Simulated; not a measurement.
# Sn2Co2Cr2, PBE +U: a self-consistent calculation at fixed positions

Program: an electronic-structure code (development build), plane waves with its own PAW datasets. The cell is a known structure type with other elements put in, then strained and with its atoms displaced. It was generated, and needn't be a real material.

## Input

Lengths are in Å, energies in eV and positions fractional. Keys for the starting density, mixing and convergence are left out.

```yaml
crystal:
  lattice:
    - [4.348998, 0.026987, 0.017858]
    - [-2.151127, 3.699117, -0.019268]
    - [0.022454, -0.01501, 5.362535]
  atoms:
    - { symbol: Sn, position: [0.33451, 0.682201, 0.766862] }
    - { symbol: Sn, position: [0.686963, 0.326708, 0.235915] }
    - { symbol: Co, position: [0.331636, 0.660683, 0.23381] }
    - { symbol: Co, position: [0.639713, 0.335595, 0.743538] }
    - { symbol: Cr, position: [0.985144, 0.99296, 0.996583] }
    - { symbol: Cr, position: [0.011409, 0.995509, 0.489061] }
kpoints:
  mp_grid: { grid: [5, 5, 4], shift: [0.0, 0.5, 0.5] }
magnetization:
  spin_polarized: false
scf:
  occupations: { method: fermi_dirac, width: 0.0672 }
  lower_state_search: "off"
hamiltonian:
  pseudopotentials: { kind: paw }
  xc: pbe
  hubbard:
    projectors: atomic
    sites:
      - { species: Co, l: d, u: 7.09, j: 0.68 }
      - { species: Cr, l: d, u: 5.11, j: 0.43 }
basis:
  ecutwfc: 420
```

## Result

- Free energy: -29036.6192 eV per cell, -4839.4365 eV per atom (its zero depends on the PAW datasets)
- Energy extrapolated to zero smearing: -29036.5900 eV per cell
- Valence electrons: 90
- k-points at the start of the run: 50
- Spin: not polarised

Electrons near each atom are the smooth valence density's integral over a sphere (radii in Å: Sn 1.40, Co 1.39, Cr 1.40). The spheres may overlap, only waves up to 11 Å⁻¹ are summed, and the values aren't ionic charges.

| Atom | Electrons |
|---|---|
| Sn 1 | 12.59 |
| Sn 2 | 12.61 |
| Co 3 | 17.11 |
| Co 4 | 17.07 |
| Cr 5 | 13.41 |
| Cr 6 | 13.26 |

Eigenvalues of the Hubbard occupation matrices (for one spin):

- Co 3 3d: 0.84 0.85 0.86 0.88 0.91
- Co 4 3d: 0.84 0.86 0.86 0.87 0.91
- Cr 5 3d: 0.21 0.28 0.78 0.85 0.92
- Cr 6 3d: 0.19 0.23 0.75 0.89 0.91

Long-wave Fourier components of the smooth valence density, as its integral over the cell times exp(-iG·r), in electrons:

| h k l | d, Å | Re | Im |
|---|---|---|---|
| 0 0 1 | 5.362 | 3.22 | -0.53 |
| 1 0 0 | 3.773 | -3.19 | -0.63 |
| 1 -1 0 | 3.732 | -1.77 | -0.98 |
| 0 1 0 | 3.712 | -1.75 | 0.84 |
| 1 0 1 | 3.092 | -7.42 | -3.48 |
| 1 0 -1 | 3.079 | 5.39 | 3.36 |
| 1 -1 1 | 3.078 | 8.93 | 5.16 |
| 0 1 -1 | 3.060 | -8.25 | 1.68 |
| 1 -1 -1 | 3.049 | -11.6 | 1.32 |
| 0 1 1 | 3.044 | 6.04 | 2.07 |
| 0 0 2 | 2.681 | -21.0 | -1.60 |
| 1 0 2 | 2.190 | 32.0 | 3.31 |
| 1 -1 2 | 2.188 | 29.0 | 2.76 |
| 1 0 -2 | 2.181 | 30.1 | -1.96 |

This state isn't known to be the ground state.
